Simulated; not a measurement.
# Cd2Se4O10, a composed functional: a self-consistent calculation at fixed positions

Program: an electronic-structure code (development build), plane waves with its own PAW datasets. The cell is strained, with displaced atoms. It was generated, and needn't be a real material.

## Input

Lengths are in Å, energies in eV and positions fractional. Keys for the starting density, mixing and convergence are left out.

```yaml
crystal:
  lattice:
    - [4.130791, 5.773448, 0.012365]
    - [4.098394, -5.750482, -0.016828]
    - [3.03185, -0.005076, -5.339442]
  atoms:
    - { symbol: Cd, position: [0.594123, 0.407595, 0.751395] }
    - { symbol: Cd, position: [0.397135, 0.587811, 0.247616] }
    - { symbol: Se, position: [0.277731, 0.013008, 0.382785] }
    - { symbol: Se, position: [0.993205, 0.6969, 0.125033] }
    - { symbol: Se, position: [0.722896, 0.017215, 0.626557] }
    - { symbol: Se, position: [0.020035, 0.268375, 0.864571] }
    - { symbol: O, position: [0.451343, 0.898771, 0.283477] }
    - { symbol: O, position: [0.071358, 0.507545, 0.245224] }
    - { symbol: O, position: [0.520415, 0.081897, 0.725984] }
    - { symbol: O, position: [0.926316, 0.461428, 0.782827] }
    - { symbol: O, position: [0.427492, 0.279484, 0.172731] }
    - { symbol: O, position: [0.704636, 0.572644, 0.325615] }
    - { symbol: O, position: [0.61459, 0.736664, 0.810567] }
    - { symbol: O, position: [0.26409, 0.395374, 0.691299] }
    - { symbol: O, position: [0.082044, 0.915815, 0.242886] }
    - { symbol: O, position: [0.929587, 0.105587, 0.720009] }
kpoints:
  mp_grid: { grid: [3, 3, 4], shift: [0.0, 0.5, 0.5] }
magnetization:
  spin_polarized: false
scf:
  occupations: { method: fermi_dirac }
  lower_state_search: "off"
hamiltonian:
  pseudopotentials: { kind: paw }
  xc: { exchange: r2scan, correlation: pbe }
basis:
  ecutwfc: 500
```

## Result

- Free energy: -44120.0401 eV per cell, -2757.5025 eV per atom (its zero depends on the PAW datasets)
- Energy extrapolated to zero smearing: -44120.0401 eV per cell
- Valence electrons: 164
- k-points at the start of the run: 18
- Spin: not polarised

Electrons near each atom are the smooth valence density's integral over a sphere (radii in Å: Cd 1.40, Se 1.40, O 0.95). The spheres may overlap, only waves up to 11 Å⁻¹ are summed, and the values aren't ionic charges.

| Atom | Electrons |
|---|---|
| Cd 1 | 18.53 |
| Cd 2 | 18.57 |
| Se 3 | 16.14 |
| Se 4 | 16.03 |
| Se 5 | 16.72 |
| Se 6 | 17.43 |
| O 7 | 5.72 |
| O 8 | 5.79 |
| O 9 | 5.81 |
| O 10 | 5.75 |
| O 11 | 5.79 |
| O 12 | 5.68 |
| O 13 | 5.74 |
| O 14 | 6.03 |
| O 15 | 5.71 |
| O 16 | 5.96 |

Long-wave Fourier components of the smooth valence density, as its integral over the cell times exp(-iG·r), in electrons:

| h k l | d, Å | Re | Im |
|---|---|---|---|
| 1 0 0 | 6.098 | -8.03 | -2.07 |
| 0 1 0 | 6.058 | -11.6 | -5.73 |
| 1 -1 0 | 5.762 | 3.34 | 0.50 |
| 0 0 1 | 5.338 | -1.97 | 1.48 |
| 1 0 1 | 5.251 | -23.5 | 0.72 |
| 0 1 1 | 5.249 | 22.4 | 5.47 |
| 1 1 1 | 4.033 | -1.29 | 0.29 |
| 1 -1 -1 | 3.926 | 22.1 | -2.58 |
| 1 -1 1 | 3.906 | -19.7 | 0.85 |
| 1 1 0 | 3.577 | 6.05 | -1.76 |
| 2 -1 0 | 3.395 | -16.4 | 2.83 |
| 1 0 -1 | 3.377 | 54.8 | -1.30 |
| 1 -2 0 | 3.374 | -19.9 | 3.67 |
| 0 1 -1 | 3.363 | -59.4 | -1.53 |

This state isn't known to be the ground state.
